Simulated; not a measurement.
# NiCr3, HSE06: a self-consistent calculation at fixed positions

Program: an electronic-structure code (development build), plane waves with its own PAW datasets. The cell is a known structure type with other elements put in, at an estimated volume. It was generated, and needn't be a real material.

## Input

Lengths are in Å, energies in eV and positions fractional. Keys for the starting density, mixing and convergence are left out.

```yaml
crystal:
  lattice:
    - [3.548388, 0.0, 0.0]
    - [0.0, 3.548388, 0.0]
    - [0.0, 0.0, 3.548388]
  atoms:
    - { symbol: Ni, position: [0.0, 0.0, 0.0], spin: 2.0 }
    - { symbol: Cr, position: [0.0, 0.5, 0.5], spin: -3.0 }
    - { symbol: Cr, position: [0.5, 0.0, 0.5], spin: 3.0 }
    - { symbol: Cr, position: [0.5, 0.5, 0.0], spin: -3.0 }
kpoints:
  mp_grid: { grid: [5, 5, 5], shift: [0, 0, 0] }
magnetization:
  spin_polarized: true
scf:
  occupations: { method: gaussian, width: 0.0457 }
hamiltonian:
  pseudopotentials: { kind: paw }
  xc: hse06
basis:
  ecutwfc: 420
```

## Result

- Free energy: -15965.7101 eV per cell, -3991.4275 eV per atom (its zero depends on the PAW datasets)
- Energy extrapolated to zero smearing: -15965.7097 eV per cell
- Valence electrons: 60
- k-points at the start of the run: 18
- Spin: collinear
- Total spin moment of the cell: about -3.5 μB

Electrons near each atom are the smooth valence density's integral over a sphere (radii in Å: Ni 1.38, Cr 1.40). The spheres may overlap, only waves up to 11 Å⁻¹ are summed, and the values aren't ionic charges. The spin moments are the program's own, from other spheres that don't overlap.

| Atom | Electrons | Spin moment, μB |
|---|---|---|
| Ni 1 | 18.37 | 0.02 |
| Cr 2 | 13.93 | -3.03 |
| Cr 3 | 13.98 | 2.97 |
| Cr 4 | 13.93 | -3.03 |

Long-wave Fourier components of the smooth valence density, as its integral over the cell times exp(-iG·r), in electrons:

| h k l | d, Å | Re | Im |
|---|---|---|---|
| 0 0 1 | 3.548 | 4.25 | 0.00 |
| 0 1 0 | 3.548 | 4.34 | 0.00 |
| 1 0 0 | 3.548 | 4.25 | 0.00 |
| 0 1 1 | 2.509 | 4.17 | 0.00 |
| 0 1 -1 | 2.509 | 4.17 | 0.00 |
| 1 0 1 | 2.509 | 4.18 | 0.00 |
| 1 0 -1 | 2.509 | 4.18 | 0.00 |
| 1 1 0 | 2.509 | 4.17 | 0.00 |
| 1 -1 0 | 2.509 | 4.17 | 0.00 |
| 1 1 1 | 2.049 | 31.0 | 0.00 |
| 1 1 -1 | 2.049 | 31.0 | 0.00 |
| 1 -1 1 | 2.049 | 31.0 | 0.00 |
| 1 -1 -1 | 2.049 | 31.0 | 0.00 |
| 0 0 2 | 1.774 | 26.7 | 0.00 |

This state isn't known to be the ground state.
